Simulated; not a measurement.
# Pd2C4, r2SCAN: a self-consistent calculation at fixed positions

Program: an electronic-structure code (development build), plane waves with its own PAW datasets. The cell is a known structure type with other elements put in, at an estimated volume. It was generated, and needn't be a real material.

## Input

Lengths are in Å, energies in eV and positions fractional. Keys for the starting density, mixing and convergence are left out.

```yaml
crystal:
  lattice:
    - [2.905601, 0.0, 0.0]
    - [0.0, 2.547167, 0.0]
    - [0.0, 0.0, 8.388873]
  atoms:
    - { symbol: Pd, position: [0.0, 0.5, 0.0] }
    - { symbol: Pd, position: [0.5, 0.0, 0.5] }
    - { symbol: C, position: [0.173, 0.0, 0.132] }
    - { symbol: C, position: [0.327, 0.5, 0.632] }
    - { symbol: C, position: [0.673, 0.5, 0.368] }
    - { symbol: C, position: [0.827, 0.0, 0.868] }
kpoints:
  mp_grid: { grid: [6, 7, 2], shift: [0.5, 0.0, 0.0] }
magnetization:
  spin_polarized: false
scf:
  occupations: { method: gaussian, width: 0.2466 }
  lower_state_search: "off"
hamiltonian:
  pseudopotentials: { kind: paw }
  xc: r2scan
basis:
  ecutwfc: 500
```

## Result

- Free energy: -14952.4244 eV per cell, -2492.0707 eV per atom (its zero depends on the PAW datasets)
- Energy extrapolated to zero smearing: -14952.3493 eV per cell
- Valence electrons: 52
- k-points at the start of the run: 24
- Spin: not polarised

Electrons near each atom are the smooth valence density's integral over a sphere (radii in Å: Pd 1.40, C 1.06). The spheres may overlap, only waves up to 11 Å⁻¹ are summed, and the values aren't ionic charges.

| Atom | Electrons |
|---|---|
| Pd 1 | 19.35 |
| Pd 2 | 19.35 |
| C 3 | 4.05 |
| C 4 | 4.05 |
| C 5 | 4.05 |
| C 6 | 4.05 |

Long-wave Fourier components of the smooth valence density, as its integral over the cell times exp(-iG·r), in electrons:

| h k l | d, Å | Re | Im |
|---|---|---|---|
| 0 0 2 | 4.194 | 26.9 | 0.00 |
| 1 0 1 | 2.746 | 23.9 | 0.00 |
| 1 0 -1 | 2.746 | 23.9 | 0.00 |
| 0 1 1 | 2.437 | -14.5 | 0.00 |
| 0 1 -1 | 2.437 | -14.5 | 0.00 |
| 1 0 2 | 2.389 | -5.89 | 0.00 |
| 1 0 -2 | 2.389 | 5.89 | 0.00 |
| 0 0 4 | 2.097 | 10.8 | 0.00 |
| 1 0 3 | 2.015 | 13.3 | 0.00 |
| 1 0 -3 | 2.015 | 13.3 | 0.00 |
| 1 1 0 | 1.915 | -11.8 | 0.00 |
| 1 -1 0 | 1.915 | -11.8 | 0.00 |
| 0 1 3 | 1.883 | -16.4 | 0.00 |
| 0 1 -3 | 1.883 | -16.4 | 0.00 |

This state isn't known to be the ground state.
